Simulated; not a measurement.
# Cu4Te4F, PBE: a self-consistent calculation at fixed positions

Program: an electronic-structure code (development build), plane waves with its own PAW datasets. The cell is a crystal's, with a point defect. It was generated, and needn't be a real material.

## Input

Lengths are in Å, energies in eV and positions fractional. Keys for the starting density, mixing and convergence are left out.

```yaml
crystal:
  lattice:
    - [6.3599, 0.030651, -0.031592]
    - [0.019873, 4.131596, -0.009552]
    - [3.144995, -0.000975, 6.997835]
  atoms:
    - { symbol: Cu, position: [0.266949, 0.504475, 0.455547], spin: 1.0 }
    - { symbol: Cu, position: [0.780969, 0.503109, 0.443623], spin: 1.0 }
    - { symbol: Cu, position: [0.465588, 0.997498, 0.550575], spin: 1.0 }
    - { symbol: Cu, position: [0.988003, 0.018396, 0.547926], spin: 1.0 }
    - { symbol: Te, position: [0.382587, 0.992734, 0.221933], spin: 0.0 }
    - { symbol: Te, position: [0.872694, 0.007564, 0.215527], spin: 0.0 }
    - { symbol: Te, position: [0.369095, 0.493564, 0.771432], spin: 0.0 }
    - { symbol: Te, position: [0.85608, 0.497048, 0.769251], spin: 0.0 }
    - { symbol: F, position: [0.471821, 0.091717, 0.902203], spin: 0.0 }
kpoints:
  mp_grid: { grid: [3, 4, 3], shift: [0.5, 0.5, 0.0] }
magnetization:
  spin_polarized: true
scf:
  occupations: { method: fermi_dirac }
hamiltonian:
  pseudopotentials: { kind: paw }
  xc: pbe
total_charge: 2
basis:
  ecutwfc: 420
```

## Result

- Free energy: -55248.9204 eV per cell, -6138.7689 eV per atom (its zero depends on the PAW datasets)
- Energy extrapolated to zero smearing: -55248.8235 eV per cell
- Valence electrons: 145
- k-points at the start of the run: 18
- Spin: collinear, with every site's spin moment under 0.01 μB

Electrons near each atom are the smooth valence density's integral over a sphere (radii in Å: Cu 1.40, Te 1.40, F 0.96). The spheres may overlap, only waves up to 11 Å⁻¹ are summed, and the values aren't ionic charges.

| Atom | Electrons |
|---|---|
| Cu 1 | 18.49 |
| Cu 2 | 18.41 |
| Cu 3 | 18.45 |
| Cu 4 | 18.47 |
| Te 5 | 13.89 |
| Te 6 | 13.90 |
| Te 7 | 13.93 |
| Te 8 | 13.94 |
| F 9 | 6.64 |

Long-wave Fourier components of the smooth valence density, as its integral over the cell times exp(-iG·r), in electrons:

| h k l | d, Å | Re | Im |
|---|---|---|---|
| 0 0 1 | 7.013 | -53.6 | 3.91 |
| 1 0 0 | 5.814 | -5.90 | -2.44 |
| 1 0 1 | 5.771 | -4.62 | -2.25 |
| 0 1 0 | 4.131 | 5.01 | -4.85 |
| 1 0 -1 | 3.785 | -8.55 | 6.43 |
| 1 0 2 | 3.749 | -0.53 | -9.51 |
| 0 1 -1 | 3.567 | 2.34 | 18.1 |
| 0 1 1 | 3.553 | 8.54 | -21.7 |
| 0 0 2 | 3.507 | 12.2 | 3.05 |
| 1 1 0 | 3.385 | -5.35 | -2.34 |
| 1 1 1 | 3.370 | -4.03 | 3.15 |
| 1 -1 0 | 3.351 | -5.91 | -3.38 |
| 1 -1 1 | 3.348 | 1.18 | -3.22 |
| 2 0 1 | 3.180 | 3.13 | 8.15 |

This state isn't known to be the ground state.
